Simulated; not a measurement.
# V2F4, a composed functional: a self-consistent calculation at fixed positions

Program: an electronic-structure code (development build), plane waves with its own PAW datasets. The cell is a known structure type with other elements put in, at an estimated volume. It was generated, and needn't be a real material.

## Input

Lengths are in Å, energies in eV and positions fractional. Keys for the starting density, mixing and convergence are left out.

```yaml
crystal:
  lattice:
    - [4.95790504, 0.0, 0.0]
    - [0.0, 4.95790504, 0.0]
    - [0.0, 0.0, 3.07439075]
  atoms:
    - { symbol: V, position: [0.0, 0.0, 0.0] }
    - { symbol: V, position: [0.5, 0.5, 0.5] }
    - { symbol: F, position: [0.6999, 0.6999, 0.0] }
    - { symbol: F, position: [0.8001, 0.1999, 0.5] }
    - { symbol: F, position: [0.3001, 0.3001, 0.0] }
    - { symbol: F, position: [0.1999, 0.8001, 0.5] }
kpoints:
  mp_grid: { grid: [4, 4, 6], shift: [0.5, 0.5, 0.5] }
magnetization:
  spin_polarized: false
scf:
  occupations: { method: fermi_dirac }
  lower_state_search: "off"
hamiltonian:
  pseudopotentials: { kind: paw }
  xc:
    exchange: { pbe: { weight: 1.0, kappa: 1.072, mu: 0.1906 } }
    correlation: lda
basis:
  ecutwfc: 420
```

## Result

- Free energy: -9123.5627 eV per cell, -1520.5938 eV per atom (its zero depends on the PAW datasets)
- Energy extrapolated to zero smearing: -9123.3522 eV per cell
- Valence electrons: 54
- k-points at the start of the run: 9
- Spin: not polarised

Electrons near each atom are the smooth valence density's integral over a sphere (radii in Å: V 1.40, F 0.96). The spheres may overlap, only waves up to 11 Å⁻¹ are summed, and the values aren't ionic charges.

| Atom | Electrons |
|---|---|
| V 1 | 12.24 |
| V 2 | 12.24 |
| F 3 | 6.76 |
| F 4 | 6.76 |
| F 5 | 6.76 |
| F 6 | 6.76 |

Long-wave Fourier components of the smooth valence density, as its integral over the cell times exp(-iG·r), in electrons:

| h k l | d, Å | Re | Im |
|---|---|---|---|
| 1 1 0 | 3.506 | 20.6 | 0.00 |
| 1 -1 0 | 3.506 | 20.6 | 0.00 |
| 0 1 1 | 2.613 | 8.86 | 0.00 |
| 0 1 -1 | 2.613 | 8.86 | 0.00 |
| 1 0 1 | 2.613 | 8.86 | 0.00 |
| 1 0 -1 | 2.613 | 8.86 | 0.00 |
| 0 2 0 | 2.479 | -1.15 | 0.00 |
| 2 0 0 | 2.479 | -1.15 | 0.00 |
| 1 1 1 | 2.312 | -16.6 | 0.00 |
| 1 1 -1 | 2.312 | -16.6 | 0.00 |
| 1 -1 1 | 2.312 | 16.6 | 0.00 |
| 1 -1 -1 | 2.312 | 16.6 | 0.00 |
| 1 2 0 | 2.217 | 9.95 | 0.00 |
| 1 -2 0 | 2.217 | -9.95 | 0.00 |

This state isn't known to be the ground state.
